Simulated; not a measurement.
# Sb2Cd2K2S4, PBE: a self-consistent calculation at fixed positions

Program: an electronic-structure code (development build), plane waves with its own PAW datasets. The cell is a known structure type with other elements put in, at an estimated volume. It was generated, and needn't be a real material.

## Input

Lengths are in Å, energies in eV and positions fractional. Keys for the starting density, mixing and convergence are left out.

```yaml
crystal:
  lattice:
    - [0.0, 4.020208, 0.0]
    - [6.615804, -2.010104, 0.0]
    - [0.191397, 0.0, -9.87839]
  atoms:
    - { symbol: Sb, position: [0.28673, 0.57346, 0.31185] }
    - { symbol: Sb, position: [0.71327, 0.42654, 0.68815] }
    - { symbol: Cd, position: [0.0, 0.0, 0.0] }
    - { symbol: Cd, position: [0.0, 0.0, 0.5] }
    - { symbol: K, position: [0.36487, 0.72974, 0.92411] }
    - { symbol: K, position: [0.63513, 0.27026, 0.07589] }
    - { symbol: S, position: [0.35424, 0.70848, 0.54971] }
    - { symbol: S, position: [0.64576, 0.29152, 0.45029] }
    - { symbol: S, position: [0.91539, 0.83078, 0.25877] }
    - { symbol: S, position: [0.08461, 0.16922, 0.74123] }
kpoints:
  mp_grid: { grid: [5, 3, 2], shift: [0.5, 0.5, 0.0] }
magnetization:
  spin_polarized: false
scf:
  occupations: { method: fermi_dirac, width: 0.053 }
  lower_state_search: "off"
hamiltonian:
  pseudopotentials: { kind: paw }
  xc: pbe
total_charge: 1
basis:
  ecutwfc: 420
```

## Result

- Free energy: -36170.4686 eV per cell, -3617.0469 eV per atom (its zero depends on the PAW datasets)
- Energy extrapolated to zero smearing: -36170.4578 eV per cell
- Valence electrons: 111
- k-points at the start of the run: 16
- Spin: not polarised

Electrons near each atom are the smooth valence density's integral over a sphere (radii in Å: Sb 1.40, Cd 1.40, K 1.40, S 1.32). The spheres may overlap, only waves up to 11 Å⁻¹ are summed, and the values aren't ionic charges.

| Atom | Electrons |
|---|---|
| Sb 1 | 12.86 |
| Sb 2 | 12.86 |
| Cd 3 | 18.85 |
| Cd 4 | 18.56 |
| K 5 | 7.90 |
| K 6 | 7.90 |
| S 7 | 5.21 |
| S 8 | 5.21 |
| S 9 | 5.22 |
| S 10 | 5.22 |

Long-wave Fourier components of the smooth valence density, as its integral over the cell times exp(-iG·r), in electrons:

| h k l | d, Å | Re | Im |
|---|---|---|---|
| 0 0 1 | 9.878 | -7.13 | 0.00 |
| 0 1 0 | 6.615 | 13.4 | 0.00 |
| 0 1 1 | 5.546 | 18.1 | 0.00 |
| 0 1 -1 | 5.448 | -0.06 | 0.00 |
| 0 0 2 | 4.939 | 23.4 | 0.00 |
| 0 1 2 | 3.995 | 26.0 | 0.00 |
| 0 1 -2 | 3.921 | 51.7 | 0.00 |
| 1 0 0 | 3.846 | 20.1 | 0.00 |
| 1 -1 0 | 3.846 | 20.1 | 0.00 |
| 1 0 1 | 3.591 | -10.3 | 0.00 |
| 1 -1 -1 | 3.591 | -10.3 | 0.00 |
| 1 0 -1 | 3.578 | 7.63 | 0.00 |
| 1 -1 1 | 3.578 | 7.63 | 0.00 |
| 0 2 0 | 3.307 | 21.0 | 0.00 |

This state isn't known to be the ground state.
